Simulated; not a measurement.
# Y2Co10, r2SCAN: a self-consistent calculation at fixed positions

Program: an electronic-structure code (development build), plane waves with its own PAW datasets. The cell is a slab in vacuum. It was generated, and needn't be a real material.

## Input

Lengths are in Å, energies in eV and positions fractional. Keys for the starting density, mixing and convergence are left out.

```yaml
crystal:
  lattice:
    - [5.230248, 0.0, 0.0]
    - [2.560097, 4.385049, 0.0]
    - [0.0, 0.0, 23.10850728]
  atoms:
    - { symbol: "Y", position: [0.948106, 0.031057, 0.45449833] }
    - { symbol: "Y", position: [0.88852, 0.075655, 0.62603418] }
    - { symbol: Co, position: [0.459763, 0.51438, 0.37117138] }
    - { symbol: Co, position: [0.427717, 0.523147, 0.53882339] }
    - { symbol: Co, position: [0.474218, 0.021728, 0.3678299] }
    - { symbol: Co, position: [0.426781, 0.039858, 0.53934377] }
    - { symbol: Co, position: [0.01244, 0.506565, 0.37149986] }
    - { symbol: Co, position: [0.964702, 0.516142, 0.54235209] }
    - { symbol: Co, position: [0.298686, 0.317638, 0.45412654] }
    - { symbol: Co, position: [0.189683, 0.415504, 0.6321701] }
    - { symbol: Co, position: [0.626959, 0.677721, 0.45049456] }
    - { symbol: Co, position: [0.551659, 0.721867, 0.62891391] }
kpoints:
  mp_grid: { grid: [4, 4, 1], shift: [0.0, 0.5, 0.0] }
magnetization:
  spin_polarized: false
scf:
  occupations: { method: fermi_dirac }
  lower_state_search: "off"
hamiltonian:
  pseudopotentials: { kind: paw }
  xc: r2scan
efield:
  axis: 3
  dipole_correction: true
basis:
  ecutwfc: 500
```

## Result

- Free energy: -59021.9534 eV per cell, -4918.4961 eV per atom (its zero depends on the PAW datasets)
- Energy extrapolated to zero smearing: -59021.3920 eV per cell
- Valence electrons: 192
- k-points at the start of the run: 8
- Spin: not polarised

Electrons near each atom are the smooth valence density's integral over a sphere (radii in Å: Y 1.40, Co 1.39). The spheres may overlap, only waves up to 11 Å⁻¹ are summed, and the values aren't ionic charges.

| Atom | Electrons |
|---|---|
| Y 1 | 8.80 |
| Y 2 | 8.77 |
| Co 3 | 16.48 |
| Co 4 | 16.63 |
| Co 5 | 16.48 |
| Co 6 | 16.68 |
| Co 7 | 16.48 |
| Co 8 | 16.65 |
| Co 9 | 16.83 |
| Co 10 | 16.37 |
| Co 11 | 16.67 |
| Co 12 | 16.33 |

Long-wave Fourier components of the smooth valence density, as its integral over the cell times exp(-iG·r), in electrons:

| h k l | d, Å | Re | Im |
|---|---|---|---|
| 0 0 1 | 23.108 | -157 | -4.88 |
| 0 0 2 | 11.554 | 74.3 | 6.49 |
| 0 0 3 | 7.703 | 7.50 | -3.22 |
| 0 0 4 | 5.777 | -46.0 | -3.79 |
| 0 0 5 | 4.622 | 32.1 | 11.1 |
| 1 0 0 | 4.517 | -36.6 | -22.3 |
| 1 1 0 | 4.467 | -44.8 | -3.55 |
| 1 0 1 | 4.433 | 30.7 | 26.1 |
| 1 0 -1 | 4.433 | 30.0 | 10.1 |
| 1 1 1 | 4.386 | 41.1 | 7.59 |
| 1 1 -1 | 4.386 | 32.2 | -0.90 |
| 0 1 0 | 4.385 | -43.5 | 1.93 |
| 0 1 1 | 4.308 | 32.4 | 0.55 |
| 0 1 -1 | 4.308 | 38.2 | -2.33 |

This state isn't known to be the ground state.
